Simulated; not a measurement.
# LuSi2Os2, HSE06: a self-consistent calculation at fixed positions

Program: an electronic-structure code (development build), plane waves with its own PAW datasets. The cell is a known structure type with other elements put in, at an estimated volume. It was generated, and needn't be a real material.

## Input

Lengths are in Å, energies in eV and positions fractional. Keys for the starting density, mixing and convergence are left out.

```yaml
crystal:
  lattice:
    - [0.0, 4.050133, 0.0]
    - [4.050133, 0.0, 0.0]
    - [2.025067, 2.025067, -4.736471]
  atoms:
    - { symbol: Lu, position: [0.0, 0.0, 0.0] }
    - { symbol: Si, position: [0.3726, 0.3726, 0.2548] }
    - { symbol: Si, position: [0.6274, 0.6274, 0.7452] }
    - { symbol: Os, position: [0.75, 0.25, 0.5] }
    - { symbol: Os, position: [0.25, 0.75, 0.5] }
kpoints:
  mp_grid: { grid: [3, 3, 3], shift: [0, 0, 0] }
magnetization:
  spin_polarized: false
scf:
  occupations: { method: fermi_dirac }
hamiltonian:
  pseudopotentials: { kind: paw }
  xc: hse06
basis:
  ecutwfc: 420
```

## Result

The hybrid ran on the mesh above. Its free energy and density were then corrected to a 5×5×4 mesh, by adding the change that a PBE run showed between the two meshes.

- Free energy: -38780.2606 eV per cell, -7756.0521 eV per atom (its zero depends on the PAW datasets)
- Valence electrons: 65
- k-points at the start of the run: 6
- Spin: not polarised

Electrons near each atom are the smooth valence density's integral over a sphere (radii in Å: Lu 1.40, Si 1.40, Os 1.40). The spheres may overlap, only waves up to 11 Å⁻¹ are summed, and the values aren't ionic charges.

| Atom | Electrons |
|---|---|
| Lu 1 | 22.85 |
| Si 2 | 4.43 |
| Si 3 | 4.43 |
| Os 4 | 15.39 |
| Os 5 | 15.39 |

Long-wave Fourier components of the smooth valence density, as its integral over the cell times exp(-iG·r), in electrons:

| h k l | d, Å | Re | Im |
|---|---|---|---|
| 0 0 1 | 4.737 | -4.55 | 0.00 |
| 0 1 0 | 3.724 | 16.7 | 0.00 |
| 1 0 0 | 3.724 | 16.7 | 0.00 |
| 0 1 1 | 3.724 | 16.7 | 0.00 |
| 1 0 1 | 3.724 | 16.7 | 0.00 |
| 1 1 1 | 2.864 | 1.21 | 0.00 |
| 1 -1 0 | 2.864 | 1.21 | 0.00 |
| 0 1 2 | 2.490 | 16.0 | 0.00 |
| 0 1 -1 | 2.490 | 16.0 | 0.00 |
| 1 0 2 | 2.490 | 16.0 | 0.00 |
| 1 0 -1 | 2.490 | 16.0 | 0.00 |
| 1 1 0 | 2.451 | 29.1 | 0.00 |
| 1 1 2 | 2.451 | 29.2 | 0.00 |
| 1 -1 1 | 2.451 | 29.1 | 0.00 |

This state isn't known to be the ground state.
